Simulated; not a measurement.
# Mo2Si4, r2SCAN: a self-consistent calculation at fixed positions

Program: an electronic-structure code (development build), plane waves with its own PAW datasets. The cell is a known structure type with other elements put in, at an estimated volume. It was generated, and needn't be a real material.

## Input

Lengths are in Å, energies in eV and positions fractional. Keys for the starting density, mixing and convergence are left out.

```yaml
crystal:
  lattice:
    - [-4.098622, 2.37526976, 0.0]
    - [0.0, 2.37526976, 4.24144684]
    - [4.098622, 2.37526976, 0.0]
  atoms:
    - { symbol: Mo, position: [0.0, 0.0, 0.0] }
    - { symbol: Mo, position: [0.75, 0.5, 0.25] }
    - { symbol: Si, position: [0.667, 0.0, 0.333] }
    - { symbol: Si, position: [0.333, 0.0, 0.667] }
    - { symbol: Si, position: [0.083, 0.5, 0.917] }
    - { symbol: Si, position: [0.417, 0.5, 0.583] }
kpoints:
  mp_grid: { grid: [5, 4, 5], shift: [0.5, 0.0, 0.5] }
magnetization:
  spin_polarized: false
scf:
  occupations: { method: cold, width: 0.0763 }
  lower_state_search: "off"
hamiltonian:
  pseudopotentials: { kind: paw }
  xc: r2scan
basis:
  ecutwfc: 500
```

## Result

- Free energy: -12493.5920 eV per cell, -2082.2653 eV per atom (its zero depends on the PAW datasets)
- Energy extrapolated to zero smearing: -12493.5917 eV per cell
- Valence electrons: 44
- k-points at the start of the run: 33
- Spin: not polarised

Electrons near each atom are the smooth valence density's integral over a sphere (radii in Å: Mo 1.40, Si 1.40). The spheres may overlap, only waves up to 11 Å⁻¹ are summed, and the values aren't ionic charges.

| Atom | Electrons |
|---|---|
| Mo 1 | 12.99 |
| Mo 2 | 12.99 |
| Si 3 | 3.72 |
| Si 4 | 3.72 |
| Si 5 | 3.72 |
| Si 6 | 3.72 |

Long-wave Fourier components of the smooth valence density, as its integral over the cell times exp(-iG·r), in electrons:

| h k l | d, Å | Re | Im |
|---|---|---|---|
| 0 0 1 | 3.699 | 7.67 | -7.67 |
| 0 1 1 | 3.699 | 7.67 | 7.67 |
| 1 0 0 | 3.699 | 7.67 | 7.67 |
| 1 1 0 | 3.699 | 7.67 | -7.67 |
| 1 1 -1 | 2.947 | 13.2 | 0.00 |
| 1 -1 -1 | 2.947 | 13.2 | 0.00 |
| 0 1 -1 | 2.330 | 5.27 | -5.27 |
| 0 2 1 | 2.330 | 5.27 | -5.27 |
| 1 2 0 | 2.330 | 5.27 | 5.27 |
| 1 -1 0 | 2.330 | 5.27 | -5.27 |
| 1 0 -2 | 2.281 | 6.02 | -6.02 |
| 1 -1 -2 | 2.281 | 6.02 | 6.02 |
| 2 0 -1 | 2.281 | 6.02 | -6.02 |
| 2 1 -1 | 2.281 | 6.02 | 6.02 |

This state isn't known to be the ground state.
